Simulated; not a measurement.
# B4Mo4Co4, LDA: a self-consistent calculation at fixed positions

Program: an electronic-structure code (development build), plane waves with its own PAW datasets. The cell is a slab in vacuum. It was generated, and needn't be a real material.

## Input

Lengths are in Å, energies in eV and positions fractional. Keys for the starting density, mixing and convergence are left out.

```yaml
crystal:
  lattice:
    - [5.705548, 0.0, 0.0]
    - [-0.216188, -6.964597, 0.0]
    - [0.0, 0.0, 18.94280628]
  atoms:
    - { symbol: B, position: [0.78747, 0.601608, 0.54168637] }
    - { symbol: B, position: [0.714607, 0.103717, 0.45751598] }
    - { symbol: B, position: [0.282977, 0.887485, 0.5406104] }
    - { symbol: B, position: [0.227435, 0.395658, 0.44871915] }
    - { symbol: Mo, position: [0.026319, 0.158272, 0.54865086] }
    - { symbol: Mo, position: [0.485676, 0.678407, 0.45764248] }
    - { symbol: Mo, position: [0.534459, 0.314944, 0.54520523] }
    - { symbol: Mo, position: [0.973903, 0.827726, 0.45999616] }
    - { symbol: Co, position: [0.133582, 0.57328, 0.55128085] }
    - { symbol: Co, position: [0.389431, 0.079464, 0.46454305] }
    - { symbol: Co, position: [0.64547, 0.929792, 0.54573256] }
    - { symbol: Co, position: [0.849662, 0.439638, 0.45309027] }
kpoints:
  mp_grid: { grid: [3, 3, 1], shift: [0.0, 0.0, 0.0] }
magnetization:
  spin_polarized: false
scf:
  occupations: { method: fermi_dirac, width: 0.0198 }
  lower_state_search: "off"
hamiltonian:
  pseudopotentials: { kind: paw }
  xc: lda
efield:
  axis: 3
  dipole_correction: true
basis:
  ecutwfc: 420
```

## Result

- Free energy: -40203.3781 eV per cell, -3350.2815 eV per atom (its zero depends on the PAW datasets)
- Energy extrapolated to zero smearing: -40203.3655 eV per cell
- Valence electrons: 136
- k-points at the start of the run: 5
- Spin: not polarised

Electrons near each atom are the smooth valence density's integral over a sphere (radii in Å: B 1.15, Mo 1.40, Co 1.39). The spheres may overlap, only waves up to 11 Å⁻¹ are summed, and the values aren't ionic charges.

| Atom | Electrons |
|---|---|
| B 1 | 2.72 |
| B 2 | 2.80 |
| B 3 | 2.72 |
| B 4 | 2.40 |
| Mo 5 | 12.37 |
| Mo 6 | 12.45 |
| Mo 7 | 12.45 |
| Mo 8 | 12.49 |
| Co 9 | 16.63 |
| Co 10 | 17.17 |
| Co 11 | 16.92 |
| Co 12 | 16.69 |

Long-wave Fourier components of the smooth valence density, as its integral over the cell times exp(-iG·r), in electrons:

| h k l | d, Å | Re | Im |
|---|---|---|---|
| 0 0 1 | 18.943 | -129 | 2.24 |
| 0 0 2 | 9.471 | 109 | -3.85 |
| 0 1 0 | 6.965 | 1.47 | 0.77 |
| 0 1 1 | 6.537 | 0.51 | 0.67 |
| 0 1 -1 | 6.537 | -4.14 | -2.25 |
| 0 0 3 | 6.314 | -80.9 | 4.40 |
| 1 0 0 | 5.703 | -2.07 | 4.80 |
| 0 1 2 | 5.611 | -1.32 | -1.79 |
| 0 1 -2 | 5.611 | 6.82 | 3.44 |
| 1 0 1 | 5.461 | 3.84 | -3.45 |
| 1 0 -1 | 5.461 | 0.80 | -5.64 |
| 1 0 2 | 4.886 | -5.73 | 1.81 |
| 1 0 -2 | 4.886 | -0.24 | 5.83 |
| 0 0 4 | 4.736 | 49.0 | -3.73 |

This state isn't known to be the ground state.
